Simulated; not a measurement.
# In4As4Ca2, PBE: a self-consistent calculation at fixed positions

Program: an electronic-structure code (development build), plane waves with its own PAW datasets. The cell is disordered. It was generated, and needn't be a real material.

## Input

Lengths are in Å, energies in eV and positions fractional. Keys for the starting density, mixing and convergence are left out.

```yaml
crystal:
  lattice:
    - [6.101052, 0.434107, -0.39165]
    - [0.454408, 7.029673, -0.454261]
    - [0.95002, 1.11711, 6.100832]
  atoms:
    - { symbol: In, position: [0.563274, 0.401819, 0.756008] }
    - { symbol: In, position: [0.900972, 0.05421, 0.262639] }
    - { symbol: In, position: [0.958129, 0.913308, 0.831386] }
    - { symbol: In, position: [0.566733, 0.400872, 0.235706] }
    - { symbol: As, position: [0.804017, 0.670009, 0.413912] }
    - { symbol: As, position: [0.150124, 0.564468, 0.070315] }
    - { symbol: As, position: [0.564965, 0.031113, 0.613919] }
    - { symbol: As, position: [0.534619, 0.805001, 0.998604] }
    - { symbol: Ca, position: [0.292253, 0.75254, 0.453759] }
    - { symbol: Ca, position: [0.124112, 0.300083, 0.564215] }
kpoints:
  mp_grid: { grid: [3, 3, 3], shift: [0.0, 0.5, 0.5] }
magnetization:
  spin_polarized: false
scf:
  occupations: { method: fermi_dirac }
  lower_state_search: "off"
hamiltonian:
  pseudopotentials: { kind: paw }
  xc: pbe
basis:
  ecutwfc: 420
```

## Result

- Free energy: -45450.7288 eV per cell, -4545.0729 eV per atom (its zero depends on the PAW datasets)
- Energy extrapolated to zero smearing: -45450.6431 eV per cell
- Valence electrons: 132
- k-points at the start of the run: 14
- Spin: not polarised

Electrons near each atom are the smooth valence density's integral over a sphere (radii in Å: In 1.40, As 1.40, Ca 1.40). The spheres may overlap, only waves up to 11 Å⁻¹ are summed, and the values aren't ionic charges.

| Atom | Electrons |
|---|---|
| In 1 | 11.41 |
| In 2 | 11.44 |
| In 3 | 11.44 |
| In 4 | 11.44 |
| As 5 | 13.89 |
| As 6 | 13.80 |
| As 7 | 13.95 |
| As 8 | 13.79 |
| Ca 9 | 8.50 |
| Ca 10 | 8.41 |

Long-wave Fourier components of the smooth valence density, as its integral over the cell times exp(-iG·r), in electrons:

| h k l | d, Å | Re | Im |
|---|---|---|---|
| 0 1 0 | 6.947 | -1.64 | 16.9 |
| 0 0 1 | 6.203 | -5.72 | -4.23 |
| 1 0 0 | 6.048 | -9.99 | 14.3 |
| 0 1 1 | 4.908 | 0.39 | 23.5 |
| 1 1 0 | 4.880 | 5.15 | 15.7 |
| 1 0 1 | 4.528 | 1.63 | -17.2 |
| 0 1 -1 | 4.389 | -11.8 | -3.07 |
| 1 -1 0 | 4.297 | 5.37 | 8.38 |
| 1 0 -1 | 4.156 | -2.48 | 2.54 |
| 1 1 1 | 4.145 | 8.44 | -1.87 |
| 1 1 -1 | 3.587 | 13.8 | 11.0 |
| 1 -1 -1 | 3.547 | -4.64 | 13.5 |
| 1 -1 1 | 3.518 | 3.12 | 10.7 |
| 0 2 0 | 3.473 | 8.25 | 7.60 |

This state isn't known to be the ground state.
